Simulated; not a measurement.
# Au4Sr4Sb4, RPBE: a self-consistent calculation at fixed positions

Program: an electronic-structure code (development build), plane waves with its own PAW datasets. The cell is strained, with displaced atoms. It was generated, and needn't be a real material.

## Input

Lengths are in Å, energies in eV and positions fractional. Keys for the starting density, mixing and convergence are left out.

```yaml
crystal:
  lattice:
    - [7.00281, 3.837482, -0.059324]
    - [-2.383138, 3.922124, -0.103635]
    - [2.351074, 3.680875, 8.473065]
  atoms:
    - { symbol: Au, position: [0.993522, 0.987286, 0.008503] }
    - { symbol: Au, position: [0.491618, 0.483993, 0.012559] }
    - { symbol: Au, position: [0.243084, 0.252885, 0.500841] }
    - { symbol: Au, position: [0.746629, 0.748369, 0.497601] }
    - { symbol: Sr, position: [0.053384, 0.405827, 0.236264] }
    - { symbol: Sr, position: [0.531216, 0.869023, 0.249951] }
    - { symbol: Sr, position: [0.458608, 0.110538, 0.75022] }
    - { symbol: Sr, position: [0.958703, 0.638622, 0.746894] }
    - { symbol: Sb, position: [0.284868, 0.613393, 0.747406] }
    - { symbol: Sb, position: [0.784519, 0.13108, 0.747478] }
    - { symbol: Sb, position: [0.201598, 0.883862, 0.257249] }
    - { symbol: Sb, position: [0.711829, 0.376656, 0.242252] }
kpoints:
  mp_grid: { grid: [3, 4, 2], shift: [0.5, 0.5, 0.5] }
magnetization:
  spin_polarized: false
scf:
  occupations: { method: fermi_dirac }
  lower_state_search: "off"
hamiltonian:
  pseudopotentials: { kind: paw }
  xc: rpbe
basis:
  ecutwfc: 420
```

## Result

- Free energy: -92824.3834 eV per cell, -7735.3653 eV per atom (its zero depends on the PAW datasets)
- Energy extrapolated to zero smearing: -92824.3119 eV per cell
- Valence electrons: 176
- k-points at the start of the run: 12
- Spin: not polarised

Electrons near each atom are the smooth valence density's integral over a sphere (radii in Å: Au 1.40, Sr 1.40, Sb 1.40). The spheres may overlap, only waves up to 11 Å⁻¹ are summed, and the values aren't ionic charges.

| Atom | Electrons |
|---|---|
| Au 1 | 17.70 |
| Au 2 | 17.71 |
| Au 3 | 17.70 |
| Au 4 | 17.68 |
| Sr 5 | 8.44 |
| Sr 6 | 8.41 |
| Sr 7 | 8.42 |
| Sr 8 | 8.41 |
| Sb 9 | 13.32 |
| Sb 10 | 13.33 |
| Sb 11 | 13.37 |
| Sb 12 | 13.28 |

Long-wave Fourier components of the smooth valence density, as the integral over the cell of the density times exp(-iG·r), in electrons:

| h k l | d, Å | Re | Im |
|---|---|---|---|
| 0 0 1 | 8.547 | 0.12 | -2.47 |
| 1 0 0 | 7.274 | 0.90 | -1.10 |
| 1 0 1 | 7.183 | -0.75 | 0.65 |
| 1 0 -1 | 4.673 | 0.28 | 0.71 |
| 1 0 2 | 4.601 | 1.22 | 0.48 |
| 0 1 0 | 4.476 | -1.11 | 0.41 |
| 0 1 1 | 4.375 | 0.47 | -0.49 |
| 0 0 2 | 4.274 | -12.2 | -5.81 |
| 1 -1 0 | 4.053 | 23.1 | -1.37 |
| 2 0 1 | 3.988 | 25.4 | 1.30 |
| 1 1 1 | 3.897 | 22.0 | 2.40 |
| 1 -1 1 | 3.708 | -16.9 | -4.51 |
| 0 1 -1 | 3.653 | -1.60 | -2.08 |
| 2 0 0 | 3.637 | -16.7 | -1.23 |

This state isn't known to be the ground state.
